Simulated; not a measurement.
# F6Mo2, r2SCAN: a self-consistent calculation at fixed positions

Program: an electronic-structure code (development build), plane waves with its own PAW datasets. The cell matches entry 4124659 of the Crystallography Open Database, at 1.012 times its volume per atom.

## Input

Lengths are in Å, energies in eV and positions fractional. Keys for the starting density, mixing and convergence are left out.

```yaml
crystal:
  lattice:
    - [5.68856042, 0.0, 0.0]
    - [3.2855603, 4.64379697, 0.0]
    - [3.2855603, 1.70016272, 4.32137828]
  atoms:
    - { symbol: F, position: [0.88, 0.62, 0.25] }
    - { symbol: F, position: [0.25, 0.88, 0.62] }
    - { symbol: F, position: [0.62, 0.25, 0.88] }
    - { symbol: F, position: [0.12, 0.38, 0.75] }
    - { symbol: F, position: [0.75, 0.12, 0.38] }
    - { symbol: F, position: [0.38, 0.75, 0.12] }
    - { symbol: Mo, position: [0.0, 0.0, 0.0] }
    - { symbol: Mo, position: [0.5, 0.5, 0.5] }
kpoints:
  mp_grid: { grid: [4, 4, 4], shift: [0.0, 0.0, 0.0] }
magnetization:
  spin_polarized: false
scf:
  occupations: { method: fermi_dirac }
  lower_state_search: "off"
hamiltonian:
  pseudopotentials: { kind: paw }
  xc: r2scan
basis:
  ecutwfc: 500
```

## Result

- Free energy: -14793.9242 eV per cell, -1849.2405 eV per atom (its zero depends on the PAW datasets)
- Energy extrapolated to zero smearing: -14793.7447 eV per cell
- Valence electrons: 70
- k-points at the start of the run: 13
- Spin: not polarised

Electrons near each atom are the smooth valence density's integral over a sphere (radii in Å: F 0.96, Mo 1.40). The spheres may overlap, only waves up to 11 Å⁻¹ are summed, and the values aren't ionic charges.

| Atom | Electrons |
|---|---|
| F 1 | 6.76 |
| F 2 | 6.76 |
| F 3 | 6.76 |
| F 4 | 6.76 |
| F 5 | 6.76 |
| F 6 | 6.76 |
| Mo 7 | 12.71 |
| Mo 8 | 12.71 |

Long-wave Fourier components of the smooth valence density, as its integral over the cell times exp(-iG·r), in electrons:

| h k l | d, Å | Re | Im |
|---|---|---|---|
| 0 1 1 | 3.838 | 23.0 | 0.00 |
| 1 0 1 | 3.838 | 23.0 | 0.00 |
| 1 1 0 | 3.838 | 23.0 | 0.00 |
| 2 1 1 | 2.826 | 10.5 | 0.00 |
| 1 1 2 | 2.826 | 10.5 | 0.00 |
| 1 2 1 | 2.826 | 10.5 | 0.00 |
| 1 0 -1 | 2.614 | -1.22 | 0.00 |
| 1 -1 0 | 2.614 | -1.22 | 0.00 |
| 0 1 -1 | 2.614 | -1.22 | 0.00 |
| 2 2 2 | 2.411 | -16.5 | 0.00 |
| 0 2 1 | 2.298 | -22.4 | 0.00 |
| 2 0 1 | 2.298 | 22.4 | 0.00 |
| 2 1 0 | 2.298 | -22.4 | 0.00 |
| 0 1 2 | 2.298 | 22.4 | 0.00 |

This state isn't known to be the ground state.
